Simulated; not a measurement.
# FK, r2SCAN: a self-consistent calculation at fixed positions

Program: an electronic-structure code (development build), plane waves with its own PAW datasets. The cell is a known structure type with other elements put in, at an estimated volume. It was generated, and needn't be a real material.

## Input

Lengths are in Å, energies in eV and positions fractional. Keys for the starting density, mixing and convergence are left out.

```yaml
crystal:
  lattice:
    - [0.0, 2.616052, 2.616052]
    - [2.616052, 0.0, 2.616052]
    - [2.616052, 2.616052, 0.0]
  atoms:
    - { symbol: F, position: [0.5, 0.5, 0.5] }
    - { symbol: K, position: [0.0, 0.0, 0.0] }
kpoints:
  mp_grid: { grid: [6, 6, 6], shift: [0.0, 0.0, 0.0] }
magnetization:
  spin_polarized: false
scf:
  occupations: { method: fermi_dirac }
  lower_state_search: "off"
hamiltonian:
  pseudopotentials: { kind: paw }
  xc: r2scan
basis:
  ecutwfc: 500
```

## Result

- Free energy: -2355.1813 eV per cell, -1177.5907 eV per atom (its zero depends on the PAW datasets)
- Energy extrapolated to zero smearing: -2355.1813 eV per cell
- Valence electrons: 16
- k-points at the start of the run: 16
- Spin: not polarised

Electrons near each atom are the smooth valence density's integral over a sphere (radii in Å: F 0.96, K 1.40). The spheres may overlap, only waves up to 11 Å⁻¹ are summed, and the values aren't ionic charges.

| Atom | Electrons |
|---|---|
| F 1 | 6.73 |
| K 2 | 7.89 |

Long-wave Fourier components of the smooth valence density, as its integral over the cell times exp(-iG·r), in electrons:

| h k l | d, Å | Re | Im |
|---|---|---|---|
| 0 0 1 | 3.021 | -0.52 | 0.00 |
| 0 1 0 | 3.021 | -0.52 | 0.00 |
| 1 0 0 | 3.021 | -0.52 | 0.00 |
| 1 1 1 | 3.021 | -0.52 | 0.00 |
| 0 1 1 | 2.616 | 9.57 | 0.00 |
| 1 0 1 | 2.616 | 9.57 | 0.00 |
| 1 1 0 | 2.616 | 9.57 | 0.00 |
| 0 1 -1 | 1.850 | 6.12 | 0.00 |
| 1 0 -1 | 1.850 | 6.12 | 0.00 |
| 1 1 2 | 1.850 | 6.12 | 0.00 |
| 1 2 1 | 1.850 | 6.12 | 0.00 |
| 1 -1 0 | 1.850 | 6.12 | 0.00 |
| 2 1 1 | 1.850 | 6.12 | 0.00 |
| 0 1 2 | 1.577 | -1.23 | 0.00 |

This state isn't known to be the ground state.
